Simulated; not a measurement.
# Co3Ti, PBE +U: a self-consistent calculation at fixed positions

Program: an electronic-structure code (development build), plane waves with its own PAW datasets. The cell matches entry 1532632 of the Crystallography Open Database, at 0.987 times its volume per atom.

## Input

Lengths are in Å, energies in eV and positions fractional. Keys for the starting density, mixing and convergence are left out.

```yaml
crystal:
  lattice:
    - [3.55559996, 0.0, 0.0]
    - [0.0, 3.55559996, 0.0]
    - [0.0, 0.0, 3.55559996]
  atoms:
    - { symbol: Co, position: [0.0, 0.5, 0.5], spin: 3, spin_axis: [0.29023, 0.70216, 0.65018] }
    - { symbol: Co, position: [0.5, 0.0, 0.5], spin: 3, spin_axis: [-0.14536, -0.03197, 0.98886] }
    - { symbol: Co, position: [0.5, 0.5, 0.0], spin: 3, spin_axis: [0.70874, 0.64393, 0.28817] }
    - { symbol: Ti, position: [0.0, 0.0, 0.0], spin: 1, spin_axis: [0.52018, 0.78214, 0.34304] }
kpoints:
  mp_grid: { grid: [5, 5, 5], shift: [0.5, 0.5, 0.5] }
magnetization:
  noncollinear: true
  spin_orbit: false
scf:
  occupations: { method: fermi_dirac }
hamiltonian:
  pseudopotentials: { kind: paw }
  xc: pbe
  hubbard:
    projectors: all-electron-ortho-atomic
    sites:
      - { species: Co, l: d, u_eff: 3.09 }
      - { species: Ti, l: d, u_eff: 3.26 }
basis:
  ecutwfc: 420
```

## Result

- Free energy: -17869.4336 eV per cell, -4467.3584 eV per atom (its zero depends on the PAW datasets)
- Energy extrapolated to zero smearing: -17869.4038 eV per cell
- Valence electrons: 63
- k-points at the start of the run: 63
- Spin: spinor wavefunctions
- Total spin moment of the cell: about (0.9, 1.4, 2.3) μB

Electrons near each atom are the smooth valence density's integral over a sphere (radii in Å: Co 1.39, Ti 1.40). The spheres may overlap, only waves up to 11 Å⁻¹ are summed, and the values aren't ionic charges. The spin moments are the program's own, under a smooth weight round each atom that overlaps its neighbours', so an atom can show some of a neighbour's spin and they needn't add up to the total.

| Atom | Electrons | Spin moment (x, y, z), μB |
|---|---|---|
| Co 1 | 17.16 | 0.43, 0.66, 1.07 |
| Co 2 | 17.16 | 0.43, 0.66, 1.07 |
| Co 3 | 17.16 | 0.43, 0.66, 1.07 |
| Ti 4 | 11.46 | -0.30, -0.46, -0.75 |

Eigenvalues of the Hubbard occupation matrices (spin and orbital together):

- Co 1 3d: 0.34 0.37 0.82 0.82 0.86 0.92 0.92 0.94 0.94 0.97
- Co 2 3d: 0.34 0.37 0.82 0.82 0.86 0.92 0.92 0.94 0.94 0.97
- Co 3 3d: 0.34 0.37 0.82 0.82 0.86 0.92 0.92 0.94 0.94 0.97
- Ti 4 3d: 0.15 0.15 0.17 0.17 0.17 0.38 0.38 0.46 0.46 0.46

Long-wave Fourier components of the smooth valence density, as its integral over the cell times exp(-iG·r), in electrons:

| h k l | d, Å | Re | Im |
|---|---|---|---|
| 0 0 1 | 3.556 | -5.42 | 0.00 |
| 0 1 0 | 3.556 | -5.42 | 0.00 |
| 1 0 0 | 3.556 | -5.42 | 0.00 |
| 0 1 1 | 2.514 | -5.17 | 0.00 |
| 0 1 -1 | 2.514 | -5.17 | 0.00 |
| 1 0 1 | 2.514 | -5.17 | 0.00 |
| 1 0 -1 | 2.514 | -5.17 | 0.00 |
| 1 1 0 | 2.514 | -5.17 | 0.00 |
| 1 -1 0 | 2.514 | -5.17 | 0.00 |
| 1 1 1 | 2.053 | 34.2 | 0.00 |
| 1 1 -1 | 2.053 | 34.2 | 0.00 |
| 1 -1 1 | 2.053 | 34.2 | 0.00 |
| 1 -1 -1 | 2.053 | 34.2 | 0.00 |
| 0 0 2 | 1.778 | 29.7 | 0.00 |

This state isn't known to be the ground state.
